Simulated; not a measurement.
# Y3Ga3Mg2, PBE: a self-consistent calculation at fixed positions

Program: an electronic-structure code (development build), plane waves with its own PAW datasets. The cell is a crystal's, with a point defect. It was generated, and needn't be a real material.

## Input

Lengths are in Å, energies in eV and positions fractional. Keys for the starting density, mixing and convergence are left out.

```yaml
crystal:
  lattice:
    - [3.631687, 6.310085, -0.038168]
    - [-3.792223, 6.402771, 0.001468]
    - [-0.024105, -0.012886, 4.377545]
  atoms:
    - { symbol: "Y", position: [0.561714, 0.425408, 0.50954] }
    - { symbol: "Y", position: [0.429686, 0.000311, 0.51742] }
    - { symbol: "Y", position: [0.998416, 0.571188, 0.496055] }
    - { symbol: Ga, position: [0.32709, 0.332469, 0.983262] }
    - { symbol: Ga, position: [0.658847, 0.665053, 0.989329] }
    - { symbol: Ga, position: [0.007661, 0.9948, 0.494988] }
    - { symbol: Mg, position: [0.252334, 0.746939, 0.985635] }
    - { symbol: Mg, position: [0.749634, 0.990698, 0.006344] }
kpoints:
  mp_grid: { grid: [3, 3, 4], shift: [0.5, 0.5, 0.5] }
magnetization:
  spin_polarized: false
scf:
  occupations: { method: fermi_dirac }
  lower_state_search: "off"
hamiltonian:
  pseudopotentials: { kind: paw }
  xc: pbe
basis:
  ecutwfc: 420
```

## Result

- Free energy: -26745.4645 eV per cell, -3343.1831 eV per atom (its zero depends on the PAW datasets)
- Energy extrapolated to zero smearing: -26745.3660 eV per cell
- Valence electrons: 92
- k-points at the start of the run: 18
- Spin: not polarised

Electrons near each atom are the smooth valence density's integral over a sphere (radii in Å: Y 1.40, Ga 1.40, Mg 1.40). The spheres may overlap, only waves up to 11 Å⁻¹ are summed, and the values aren't ionic charges.

| Atom | Electrons |
|---|---|
| Y 1 | 8.81 |
| Y 2 | 8.82 |
| Y 3 | 8.79 |
| Ga 4 | 12.06 |
| Ga 5 | 12.07 |
| Ga 6 | 11.91 |
| Mg 7 | 8.99 |
| Mg 8 | 8.96 |

Long-wave Fourier components of the smooth valence density, as its integral over the cell times exp(-iG·r), in electrons:

| h k l | d, Å | Re | Im |
|---|---|---|---|
| 0 1 0 | 6.481 | 1.60 | 9.67 |
| 1 1 0 | 6.355 | 1.29 | 8.92 |
| 1 0 0 | 6.340 | -7.74 | -1.46 |
| 0 0 1 | 4.377 | 5.21 | 3.03 |
| 1 2 0 | 3.720 | 22.0 | 5.70 |
| 1 -1 0 | 3.711 | 15.8 | -2.45 |
| 2 1 0 | 3.640 | 14.6 | 2.43 |
| 0 1 1 | 3.638 | -7.59 | 6.76 |
| 1 0 -1 | 3.623 | -16.4 | 2.68 |
| 0 1 -1 | 3.616 | -7.39 | 8.76 |
| 1 1 -1 | 3.615 | -7.87 | 7.27 |
| 1 1 1 | 3.595 | -7.18 | 6.09 |
| 1 0 1 | 3.582 | -13.3 | -1.97 |
| 0 2 0 | 3.240 | 12.4 | 1.12 |

This state isn't known to be the ground state.
